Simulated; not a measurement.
# As6Ge6Cr3Na3S6, PBEsol: a self-consistent calculation at fixed positions

Program: an electronic-structure code (development build), plane waves with its own PAW datasets. The cell is a stack of two films. It was generated, and needn't be a real material.

## Input

Lengths are in Å, energies in eV and positions fractional. Keys for the starting density, mixing and convergence are left out.

```yaml
crystal:
  lattice:
    - [3.702318, 0.001937, -0.031886]
    - [1.751457, 3.312657, 0.001567]
    - [-0.333238, 0.204779, 40.438563]
  atoms:
    - { symbol: As, position: [0.305145, 0.266351, 0.060289] }
    - { symbol: As, position: [0.900828, 0.027856, 0.147104] }
    - { symbol: As, position: [0.55743, 0.764275, 0.23816] }
    - { symbol: As, position: [0.162104, 0.454241, 0.325069] }
    - { symbol: As, position: [0.723518, 0.154504, 0.416516] }
    - { symbol: As, position: [0.196268, 0.894244, 0.497091] }
    - { symbol: Ge, position: [0.961799, 0.02799, 0.028816] }
    - { symbol: Ge, position: [0.61477, 0.650287, 0.116407] }
    - { symbol: Ge, position: [0.162269, 0.400316, 0.20854] }
    - { symbol: Ge, position: [0.684614, 0.091812, 0.290093] }
    - { symbol: Ge, position: [0.225551, 0.851889, 0.376055] }
    - { symbol: Ge, position: [0.912267, 0.518652, 0.461012] }
    - { symbol: Cr, position: [0.037799, 0.280898, 0.633382] }
    - { symbol: Cr, position: [0.688499, 0.976315, 0.79847] }
    - { symbol: Cr, position: [0.352649, 0.700678, 0.945735] }
    - { symbol: Na, position: [0.75899, 0.997753, 0.561319] }
    - { symbol: Na, position: [0.360272, 0.732929, 0.717197] }
    - { symbol: Na, position: [0.969411, 0.357678, 0.866354] }
    - { symbol: S, position: [0.341375, 0.601824, 0.60977] }
    - { symbol: S, position: [0.95773, 0.392234, 0.753354] }
    - { symbol: S, position: [0.610866, 0.993825, 0.910124] }
    - { symbol: S, position: [0.654585, 0.958732, 0.66967] }
    - { symbol: S, position: [0.381562, 0.684137, 0.825429] }
    - { symbol: S, position: [0.983144, 0.31651, 0.974786] }
kpoints:
  mp_grid: { grid: [6, 5, 1], shift: [0.5, 0.5, 0.0] }
magnetization:
  spin_polarized: false
scf:
  occupations: { method: fermi_dirac }
  lower_state_search: "off"
hamiltonian:
  pseudopotentials: { kind: paw }
  xc: pbesol
basis:
  ecutwfc: 420
```

## Result

- Free energy: -74184.8849 eV per cell, -3091.0369 eV per atom (its zero depends on the PAW datasets)
- Energy extrapolated to zero smearing: -74184.4655 eV per cell
- Valence electrons: 279
- k-points at the start of the run: 15
- Spin: not polarised

Electrons near each atom are the smooth valence density's integral over a sphere (radii in Å: As 1.40, Ge 1.40, Cr 1.40, Na 1.40, S 1.32). The spheres may overlap, only waves up to 11 Å⁻¹ are summed, and the values aren't ionic charges.

| Atom | Electrons |
|---|---|
| As 1 | 14.10 |
| As 2 | 14.03 |
| As 3 | 14.18 |
| As 4 | 14.09 |
| As 5 | 14.04 |
| As 6 | 13.95 |
| Ge 7 | 13.01 |
| Ge 8 | 12.89 |
| Ge 9 | 12.90 |
| Ge 10 | 12.92 |
| Ge 11 | 12.77 |
| Ge 12 | 12.87 |
| Cr 13 | 13.31 |
| Cr 14 | 13.09 |
| Cr 15 | 13.23 |
| Na 16 | 8.25 |
| Na 17 | 8.48 |
| Na 18 | 8.39 |
| S 19 | 5.43 |
| S 20 | 5.17 |
| S 21 | 5.28 |
| S 22 | 5.21 |
| S 23 | 5.41 |
| S 24 | 5.33 |

Long-wave Fourier components of the smooth valence density, as its integral over the cell times exp(-iG·r), in electrons:

| h k l | d, Å | Re | Im |
|---|---|---|---|
| 0 0 1 | 40.433 | 0.22 | -33.9 |
| 0 0 2 | 20.216 | 0.20 | 3.62 |
| 0 0 3 | 13.478 | 0.59 | -11.2 |
| 0 0 4 | 10.108 | -0.99 | 1.32 |
| 0 0 5 | 8.086 | 3.89 | -17.3 |
| 0 0 6 | 6.739 | -0.46 | 21.9 |
| 0 0 7 | 5.776 | -18.4 | -4.71 |
| 0 0 8 | 5.054 | -0.17 | 0.06 |
| 0 0 9 | 4.492 | -12.4 | -12.5 |
| 0 0 10 | 4.043 | -8.26 | -31.0 |
| 0 0 11 | 3.676 | -34.9 | -14.8 |
| 0 0 12 | 3.369 | -43.3 | 37.1 |
| 0 1 0 | 3.312 | 20.2 | 0.96 |
| 0 1 1 | 3.303 | -7.37 | -1.24 |

This state isn't known to be the ground state.
